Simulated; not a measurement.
# N2Rh2Na2, PBEsol: a self-consistent calculation at fixed positions

Program: an electronic-structure code (development build), plane waves with its own PAW datasets. The cell is a known structure type with other elements put in, then strained and with its atoms displaced. It was generated, and needn't be a real material.

## Input

Lengths are in Å, energies in eV and positions fractional. Keys for the starting density, mixing and convergence are left out.

```yaml
crystal:
  lattice:
    - [3.725182, -0.010822, -0.013028]
    - [-1.871963, 3.265621, -0.001976]
    - [-0.024198, -0.018208, 6.94343]
  atoms:
    - { symbol: "N", position: [0.361583, 0.670498, 0.741089] }
    - { symbol: "N", position: [0.6987, 0.321485, 0.235243] }
    - { symbol: Rh, position: [0.355701, 0.687547, 0.236317] }
    - { symbol: Rh, position: [0.668469, 0.317254, 0.762699] }
    - { symbol: Na, position: [0.992634, 0.040698, 0.984877] }
    - { symbol: Na, position: [0.022832, 0.026444, 0.515026] }
kpoints:
  mp_grid: { grid: [6, 6, 3], shift: [0.0, 0.0, 0.5] }
magnetization:
  spin_polarized: false
scf:
  occupations: { method: fermi_dirac }
  lower_state_search: "off"
hamiltonian:
  pseudopotentials: { kind: paw }
  xc: pbesol
basis:
  ecutwfc: 420
```

## Result

- Free energy: -16381.6868 eV per cell, -2730.2811 eV per atom (its zero depends on the PAW datasets)
- Energy extrapolated to zero smearing: -16381.6036 eV per cell
- Valence electrons: 62
- k-points at the start of the run: 56
- Spin: not polarised

Electrons near each atom are the smooth valence density's integral over a sphere (radii in Å: N 1.02, Rh 1.40, Na 1.40). The spheres may overlap, only waves up to 11 Å⁻¹ are summed, and the values aren't ionic charges.

| Atom | Electrons |
|---|---|
| N 1 | 4.57 |
| N 2 | 4.57 |
| Rh 3 | 16.18 |
| Rh 4 | 16.23 |
| Na 5 | 8.65 |
| Na 6 | 8.49 |

Long-wave Fourier components of the smooth valence density, as its integral over the cell times exp(-iG·r), in electrons:

| h k l | d, Å | Re | Im |
|---|---|---|---|
| 0 0 1 | 6.943 | 2.72 | 1.61 |
| 0 0 2 | 3.472 | -16.7 | -1.25 |
| 0 1 0 | 3.260 | 1.11 | -2.83 |
| 1 -1 0 | 3.243 | -2.82 | 3.78 |
| 1 0 0 | 3.226 | -2.37 | 0.94 |
| 0 1 -1 | 2.957 | -14.7 | -1.72 |
| 0 1 1 | 2.945 | 12.9 | -0.17 |
| 1 -1 -1 | 2.942 | -13.4 | 0.24 |
| 1 0 -1 | 2.936 | 10.9 | 0.22 |
| 1 -1 1 | 2.934 | 10.6 | 2.83 |
| 1 0 1 | 2.916 | -12.6 | 3.15 |
| 0 1 -2 | 2.383 | 17.8 | -2.82 |
| 1 -1 -2 | 2.374 | 21.2 | 0.42 |
| 1 0 -2 | 2.374 | 25.5 | -2.31 |

This state isn't known to be the ground state.
